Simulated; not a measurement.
# H4Cl4O6Mo2, r2SCAN: a self-consistent calculation at fixed positions

Program: an electronic-structure code (development build), plane waves with its own PAW datasets. The cell is strained, with displaced atoms. It was generated, and needn't be a real material.

## Input

Lengths are in Å, energies in eV and positions fractional. Keys for the starting density, mixing and convergence are left out.

```yaml
crystal:
  lattice:
    - [8.875094, -0.091602, 0.146764]
    - [-0.038606, 3.924657, 0.035099]
    - [0.109922, 0.062375, 7.244569]
  atoms:
    - { symbol: H, position: [0.127524, 0.204917, 0.028302] }
    - { symbol: H, position: [0.378047, 0.771698, 0.547209] }
    - { symbol: H, position: [0.88361, 0.209501, 0.036483] }
    - { symbol: H, position: [0.615893, 0.786409, 0.533233] }
    - { symbol: Cl, position: [0.253099, 0.233634, 0.186943] }
    - { symbol: Cl, position: [0.25254, 0.76161, 0.691749] }
    - { symbol: Cl, position: [0.747363, 0.229684, 0.184267] }
    - { symbol: Cl, position: [0.752324, 0.764871, 0.702908] }
    - { symbol: O, position: [0.996341, 0.76318, 0.213138] }
    - { symbol: O, position: [0.505306, 0.232982, 0.71601] }
    - { symbol: O, position: [0.99827, 0.269616, 0.479211] }
    - { symbol: O, position: [0.505989, 0.741161, 0.982789] }
    - { symbol: O, position: [0.017555, 0.245027, 0.92451] }
    - { symbol: O, position: [0.498801, 0.732209, 0.430218] }
    - { symbol: Mo, position: [0.997065, 0.319316, 0.233517] }
    - { symbol: Mo, position: [0.493056, 0.674955, 0.753754] }
kpoints:
  mp_grid: { grid: [2, 5, 3], shift: [0.0, 0.0, 0.0] }
magnetization:
  spin_polarized: false
scf:
  occupations: { method: fermi_dirac }
  lower_state_search: "off"
hamiltonian:
  pseudopotentials: { kind: paw }
  xc: r2scan
basis:
  ecutwfc: 500
```

## Result

- Free energy: -17742.0719 eV per cell, -1108.8795 eV per atom (its zero depends on the PAW datasets)
- Energy extrapolated to zero smearing: -17742.0711 eV per cell
- Valence electrons: 96
- k-points at the start of the run: 16
- Spin: not polarised

Electrons near each atom are the smooth valence density's integral over a sphere (radii in Å: H 0.66, Cl 1.28, O 0.95, Mo 1.40). The spheres may overlap, only waves up to 11 Å⁻¹ are summed, and the values aren't ionic charges.

| Atom | Electrons |
|---|---|
| H 1 | 0.72 |
| H 2 | 0.72 |
| H 3 | 0.65 |
| H 4 | 0.64 |
| Cl 5 | 6.30 |
| Cl 6 | 6.38 |
| Cl 7 | 6.30 |
| Cl 8 | 6.25 |
| O 9 | 5.77 |
| O 10 | 5.75 |
| O 11 | 5.57 |
| O 12 | 5.69 |
| O 13 | 5.57 |
| O 14 | 5.56 |
| Mo 15 | 13.68 |
| Mo 16 | 13.91 |

Long-wave Fourier components of the smooth valence density, as its integral over the cell times exp(-iG·r), in electrons:

| h k l | d, Å | Re | Im |
|---|---|---|---|
| 1 0 0 | 8.870 | -0.28 | -0.43 |
| 0 0 1 | 7.241 | 2.38 | 0.55 |
| 1 0 1 | 5.699 | 5.31 | -29.9 |
| 1 0 -1 | 5.524 | 3.90 | 29.7 |
| 2 0 0 | 4.435 | 31.7 | 0.13 |
| 0 1 0 | 3.924 | -6.19 | -0.09 |
| 2 0 1 | 3.837 | 0.77 | -1.68 |
| 2 0 -1 | 3.729 | -0.09 | -1.26 |
| 0 0 2 | 3.620 | -21.1 | -8.03 |
| 1 -1 0 | 3.616 | 0.75 | 27.5 |
| 1 1 0 | 3.561 | 0.41 | -26.7 |
| 0 1 1 | 3.476 | -17.9 | -5.88 |
| 0 1 -1 | 3.424 | 19.0 | -5.64 |
| 1 0 2 | 3.390 | 0.20 | -2.11 |

This state isn't known to be the ground state.
